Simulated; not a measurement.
# TlSc3Cr, r2SCAN with spin-orbit coupling: a self-consistent calculation at fixed positions

Program: an electronic-structure code (development build), plane waves with its own PAW datasets. The cell is a known structure type with other elements put in, at an estimated volume. It was generated, and needn't be a real material.

## Input

Lengths are in Å, energies in eV and positions fractional. Keys for the starting density, mixing and convergence are left out.

```yaml
crystal:
  lattice:
    - [4.637033, 0.0, 0.0]
    - [0.0, 4.637033, 0.0]
    - [0.0, 0.0, 4.637033]
  atoms:
    - { symbol: Tl, position: [0.0, 0.0, 0.0] }
    - { symbol: Sc, position: [0.0, 0.5, 0.5] }
    - { symbol: Sc, position: [0.5, 0.0, 0.5] }
    - { symbol: Sc, position: [0.5, 0.5, 0.0] }
    - { symbol: Cr, position: [0.5, 0.5, 0.5] }
kpoints:
  mp_grid: { grid: [4, 4, 4], shift: [0.0, 0.0, 0.0] }
magnetization:
  noncollinear: true
  spin_orbit: true
scf:
  occupations: { method: fermi_dirac, width: 0.1122 }
hamiltonian:
  pseudopotentials: { kind: paw_fr }
  xc: r2scan
basis:
  ecutwfc: 500
```

## Result

- Free energy: -21224.7783 eV per cell, -4244.9557 eV per atom (its zero depends on the PAW datasets)
- Energy extrapolated to zero smearing: -21224.6638 eV per cell
- Valence electrons: 60
- k-points at the start of the run: 10
- Spin: spinor wavefunctions, with every site's spin moment under 0.01 μB

Electrons near each atom are the smooth valence density's integral over a sphere (radii in Å: Tl 1.40, Sc 1.40, Cr 1.40). The spheres may overlap, only waves up to 11 Å⁻¹ are summed, and the values aren't ionic charges.

| Atom | Electrons |
|---|---|
| Tl 1 | 11.43 |
| Sc 2 | 9.88 |
| Sc 3 | 9.88 |
| Sc 4 | 9.88 |
| Cr 5 | 14.34 |

Long-wave Fourier components of the smooth valence density, as its integral over the cell times exp(-iG·r), in electrons:

| h k l | d, Å | Re | Im |
|---|---|---|---|
| 0 0 1 | 4.637 | -10.5 | 0.00 |
| 0 1 0 | 4.637 | -10.5 | 0.00 |
| 1 0 0 | 4.637 | -10.5 | 0.00 |
| 0 1 1 | 3.279 | 11.0 | 0.00 |
| 0 1 -1 | 3.279 | 11.0 | 0.00 |
| 1 0 1 | 3.279 | 11.0 | 0.00 |
| 1 0 -1 | 3.279 | 11.0 | 0.00 |
| 1 1 0 | 3.279 | 11.0 | 0.00 |
| 1 -1 0 | 3.279 | 11.0 | 0.00 |
| 1 1 1 | 2.677 | 14.5 | 0.00 |
| 1 1 -1 | 2.677 | 14.5 | 0.00 |
| 1 -1 1 | 2.677 | 14.5 | 0.00 |
| 1 -1 -1 | 2.677 | 14.5 | 0.00 |
| 0 0 2 | 2.318 | 27.3 | 0.00 |

A later search on this cell and these settings reached a lower state, so the state above isn't the ground state.
